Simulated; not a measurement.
# PdCoO2, r2SCAN +U: a self-consistent calculation at fixed positions

Program: an electronic-structure code (development build), plane waves with its own PAW datasets. The cell is strained, with displaced atoms. It was generated, and needn't be a real material.

## Input

Lengths are in Å, energies in eV and positions fractional. Keys for the starting density, mixing and convergence are left out.

```yaml
crystal:
  lattice:
    - [1.436111, 2.529836, -0.013269]
    - [-1.457763, 2.542337, -0.013662]
    - [0.00804, -1.723297, 5.971456]
  atoms:
    - { symbol: Pd, position: [0.916163, 0.054573, 0.954633], spin: 1.0 }
    - { symbol: Co, position: [0.494064, 0.576684, 0.486447], spin: 3.0 }
    - { symbol: O, position: [0.141586, 0.188583, 0.328542] }
    - { symbol: O, position: [0.993903, 0.871063, 0.631998] }
kpoints:
  mp_grid: { grid: [7, 7, 3], shift: [0.5, 0.0, 0.5] }
magnetization:
  spin_polarized: true
scf:
  occupations: { method: fermi_dirac }
hamiltonian:
  pseudopotentials: { kind: paw }
  xc: r2scan
  hubbard:
    projectors: all-electron-ortho-atomic
    sites:
      - { species: Co, l: d, u_eff: 4.2 }
      - { species: Pd, l: d, u_eff: 2.27 }
basis:
  ecutwfc: 500
```

## Result

- Free energy: -13249.0735 eV per cell, -3312.2684 eV per atom (its zero depends on the PAW datasets)
- Energy extrapolated to zero smearing: -13249.0656 eV per cell
- Valence electrons: 47
- k-points at the start of the run: 74
- Spin: collinear
- Total spin moment of the cell: about 0.0 μB

Electrons near each atom are the smooth valence density's integral over a sphere (radii in Å: Pd 1.40, Co 1.39, O 0.95). The spheres may overlap, only waves up to 11 Å⁻¹ are summed, and the values aren't ionic charges. The spin moments are the program's own, from other spheres that don't overlap.

| Atom | Electrons | Spin moment, μB |
|---|---|---|
| Pd 1 | 17.23 | 0.01 |
| Co 2 | 18.19 | 0.02 |
| O 3 | 5.72 | -0.02 |
| O 4 | 5.91 | 0.01 |

Long-wave Fourier components of the smooth valence density, as its integral over the cell times exp(-iG·r), in electrons:

| h k l | d, Å | Re | Im |
|---|---|---|---|
| 0 0 1 | 5.962 | -6.50 | 2.33 |
| 0 0 2 | 2.981 | 19.2 | 7.69 |
| 1 1 -1 | 2.515 | 4.38 | 0.77 |
| 0 1 0 | 2.496 | 3.39 | 1.15 |
| 1 0 0 | 2.478 | 3.48 | 1.60 |
| 1 1 0 | 2.433 | 20.0 | -3.49 |
| 0 1 -1 | 2.432 | 19.7 | -12.4 |
| 1 0 -1 | 2.415 | 19.1 | 2.28 |
| 1 1 -2 | 2.216 | 12.1 | -4.14 |
| 0 1 1 | 2.192 | 11.2 | -4.03 |
| 1 0 1 | 2.180 | 10.2 | 9.11 |
| 0 1 -2 | 2.067 | -8.60 | 2.36 |
| 1 1 1 | 2.058 | -7.07 | 9.54 |
| 1 0 -2 | 2.057 | -5.34 | 3.78 |

This state isn't known to be the ground state.
